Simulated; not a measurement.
# N2As6, a composed functional: a self-consistent calculation at fixed positions

Program: an electronic-structure code (development build), plane waves with its own PAW datasets. The cell is a known structure type with other elements put in, at an estimated volume. It was generated, and needn't be a real material.

## Input

Lengths are in Å, energies in eV and positions fractional. Keys for the starting density, mixing and convergence are left out.

```yaml
crystal:
  lattice:
    - [3.5893, 2.072284, 3.371061]
    - [-3.5893, 2.072284, 3.371061]
    - [0.0, -4.144567, 3.371061]
  atoms:
    - { symbol: "N", position: [0.269, 0.269, 0.269] }
    - { symbol: "N", position: [0.731, 0.731, 0.731] }
    - { symbol: As, position: [0.797, 0.252, 0.797] }
    - { symbol: As, position: [0.797, 0.797, 0.252] }
    - { symbol: As, position: [0.252, 0.797, 0.797] }
    - { symbol: As, position: [0.203, 0.748, 0.203] }
    - { symbol: As, position: [0.748, 0.203, 0.203] }
    - { symbol: As, position: [0.203, 0.203, 0.748] }
kpoints:
  mp_grid: { grid: [4, 4, 4], shift: [0.0, 0.0, 0.0] }
magnetization:
  spin_polarized: false
scf:
  occupations: { method: fermi_dirac, width: 0.0362 }
  lower_state_search: "off"
hamiltonian:
  pseudopotentials: { kind: paw }
  xc: { exchange: r2scan, correlation: pbe }
basis:
  ecutwfc: 500
```

## Result

- Free energy: -29941.9487 eV per cell, -3742.7436 eV per atom (its zero depends on the PAW datasets)
- Energy extrapolated to zero smearing: -29941.9465 eV per cell
- Valence electrons: 100
- k-points at the start of the run: 13
- Spin: not polarised

Electrons near each atom are the smooth valence density's integral over a sphere (radii in Å: N 1.02, As 1.40). The spheres may overlap, only waves up to 11 Å⁻¹ are summed, and the values aren't ionic charges.

| Atom | Electrons |
|---|---|
| N 1 | 4.31 |
| N 2 | 4.31 |
| As 3 | 14.40 |
| As 4 | 14.40 |
| As 5 | 14.40 |
| As 6 | 14.40 |
| As 7 | 14.40 |
| As 8 | 14.40 |

Long-wave Fourier components of the smooth valence density, as its integral over the cell times exp(-iG·r), in electrons:

| h k l | d, Å | Re | Im |
|---|---|---|---|
| 0 0 1 | 5.296 | 13.5 | 0.00 |
| 0 1 0 | 5.296 | 13.5 | 0.00 |
| 1 0 0 | 5.296 | 13.5 | 0.00 |
| 0 1 1 | 3.923 | 17.2 | 0.00 |
| 1 0 1 | 3.923 | 17.2 | 0.00 |
| 1 1 0 | 3.923 | 17.2 | 0.00 |
| 0 1 -1 | 3.589 | -12.8 | 0.00 |
| 1 0 -1 | 3.589 | -12.8 | 0.00 |
| 1 -1 0 | 3.589 | -12.8 | 0.00 |
| 1 1 1 | 3.371 | 38.8 | 0.00 |
| 1 1 -1 | 2.971 | -12.1 | 0.00 |
| 1 -1 1 | 2.971 | -12.1 | 0.00 |
| 1 -1 -1 | 2.971 | -12.1 | 0.00 |
| 0 0 2 | 2.648 | -54.6 | 0.00 |

This state isn't known to be the ground state.
